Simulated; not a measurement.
# SnNbRh, PBE: a self-consistent calculation at fixed positions

Program: an electronic-structure code (development build), plane waves with its own PAW datasets. The cell matches entry 1523921 of the Crystallography Open Database, at 0.987 times its volume per atom.

## Input

Lengths are in Å, energies in eV and positions fractional. Keys for the starting density, mixing and convergence are left out.

```yaml
crystal:
  lattice:
    - [0.0, 3.052508, 3.052508]
    - [3.052508, 0.0, 3.052508]
    - [3.052508, 3.052508, 0.0]
  atoms:
    - { symbol: Sn, position: [0.25, 0.25, 0.25] }
    - { symbol: Nb, position: [0.0, 0.0, 0.0] }
    - { symbol: Rh, position: [0.5, 0.5, 0.5] }
kpoints:
  mp_grid: { grid: [5, 5, 5], shift: [0.0, 0.0, 0.0] }
magnetization:
  spin_polarized: false
scf:
  occupations: { method: fermi_dirac, width: 0.0461 }
  lower_state_search: "off"
hamiltonian:
  pseudopotentials: { kind: paw }
  xc: pbe
basis:
  ecutwfc: 420
```

## Result

- Free energy: -16978.1056 eV per cell, -5659.3685 eV per atom (its zero depends on the PAW datasets)
- Energy extrapolated to zero smearing: -16978.0877 eV per cell
- Valence electrons: 44
- k-points at the start of the run: 10
- Spin: not polarised

Electrons near each atom are the smooth valence density's integral over a sphere (radii in Å: Sn 1.40, Nb 1.40, Rh 1.40). The spheres may overlap, only waves up to 11 Å⁻¹ are summed, and the values aren't ionic charges.

| Atom | Electrons |
|---|---|
| Sn 1 | 12.92 |
| Nb 2 | 11.37 |
| Rh 3 | 16.36 |

Long-wave Fourier components of the smooth valence density, as its integral over the cell times exp(-iG·r), in electrons:

| h k l | d, Å | Re | Im |
|---|---|---|---|
| 0 0 1 | 3.525 | -4.18 | -9.23 |
| 0 1 0 | 3.525 | -4.18 | -9.23 |
| 1 0 0 | 3.525 | -4.18 | -9.23 |
| 1 1 1 | 3.525 | -4.18 | 9.23 |
| 0 1 1 | 3.053 | 9.40 | 0.00 |
| 1 0 1 | 3.053 | 9.40 | 0.00 |
| 1 1 0 | 3.053 | 9.40 | 0.00 |
| 0 1 -1 | 2.158 | 17.5 | 0.00 |
| 1 0 -1 | 2.158 | 17.5 | 0.00 |
| 1 1 2 | 2.158 | 17.5 | 0.00 |
| 1 2 1 | 2.158 | 17.5 | 0.00 |
| 1 -1 0 | 2.158 | 17.5 | 0.00 |
| 2 1 1 | 2.158 | 17.5 | 0.00 |
| 0 1 2 | 1.841 | -2.62 | 4.54 |

This state isn't known to be the ground state.
